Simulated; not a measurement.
# IrO2Ni, PBE: a self-consistent calculation at fixed positions

Program: an electronic-structure code (development build), plane waves with its own PAW datasets. The cell is a known structure type with other elements put in, at an estimated volume. It was generated, and needn't be a real material.

## Input

Lengths are in Å, energies in eV and positions fractional. Keys for the starting density, mixing and convergence are left out.

```yaml
crystal:
  lattice:
    - [2.85492357, 0.0, 0.0]
    - [-1.42746129, 2.47243817, 0.0]
    - [0.0, -1.6482898, 4.77110799]
  atoms:
    - { symbol: Ir, position: [0.0, 0.0, 0.0], spin: 1, spin_axis: [0.57171, 0.27653, 0.77245] }
    - { symbol: O, position: [0.234, 0.468, 0.702] }
    - { symbol: O, position: [0.766, 0.532, 0.298] }
    - { symbol: Ni, position: [0.5, 0.0, 0.5], spin: 2, spin_axis: [0.74223, 0.16622, -0.6492] }
kpoints:
  mp_grid: { grid: [7, 8, 4], shift: [0.0, 0.5, 0.5] }
magnetization:
  noncollinear: true
  spin_orbit: false
scf:
  occupations: { method: fermi_dirac }
hamiltonian:
  pseudopotentials: { kind: paw }
  xc: pbe
basis:
  ecutwfc: 420
```

## Result

- Free energy: -18902.6793 eV per cell, -4725.6698 eV per atom (its zero depends on the PAW datasets)
- Energy extrapolated to zero smearing: -18902.6245 eV per cell
- Valence electrons: 47
- k-points at the start of the run: 112
- Spin: spinor wavefunctions
- Total spin moment of the cell: about (0.2, 0.0, -0.2) μB

Electrons near each atom are the smooth valence density's integral over a sphere (radii in Å: Ir 1.40, O 0.95, Ni 1.38). The spheres may overlap, only waves up to 11 Å⁻¹ are summed, and the values aren't ionic charges. The spin moments are the program's own, under a smooth weight round each atom that overlaps its neighbours', so an atom can show some of a neighbour's spin and they needn't add up to the total.

| Atom | Electrons | Spin moment (x, y, z), μB |
|---|---|---|
| Ir 1 | 16.17 | -0.29, -0.06, 0.33 |
| O 2 | 5.82 | 0.05, 0.01, -0.06 |
| O 3 | 5.82 | 0.05, 0.01, -0.06 |
| Ni 4 | 19.05 | 0.52, 0.10, -0.60 |

Long-wave Fourier components of the smooth valence density, as its integral over the cell times exp(-iG·r), in electrons:

| h k l | d, Å | Re | Im |
|---|---|---|---|
| 0 0 1 | 4.771 | -5.48 | 0.00 |
| 0 1 -1 | 2.436 | -3.58 | 0.00 |
| 1 -1 0 | 2.436 | -3.58 | 0.00 |
| 1 0 0 | 2.436 | -3.58 | 0.00 |
| 0 0 2 | 2.386 | 13.7 | 0.00 |
| 0 1 0 | 2.337 | 12.2 | 0.00 |
| 1 -1 1 | 2.337 | 12.2 | 0.00 |
| 1 0 -1 | 2.337 | 12.2 | 0.00 |
| 0 1 -2 | 2.034 | 22.2 | 0.00 |
| 1 -1 -1 | 2.034 | 22.2 | 0.00 |
| 1 0 1 | 2.034 | 22.2 | 0.00 |
| 0 1 1 | 1.871 | -2.17 | 0.00 |
| 1 0 -2 | 1.871 | -2.17 | 0.00 |
| 1 -1 2 | 1.871 | -2.17 | 0.00 |

This state isn't known to be the ground state.
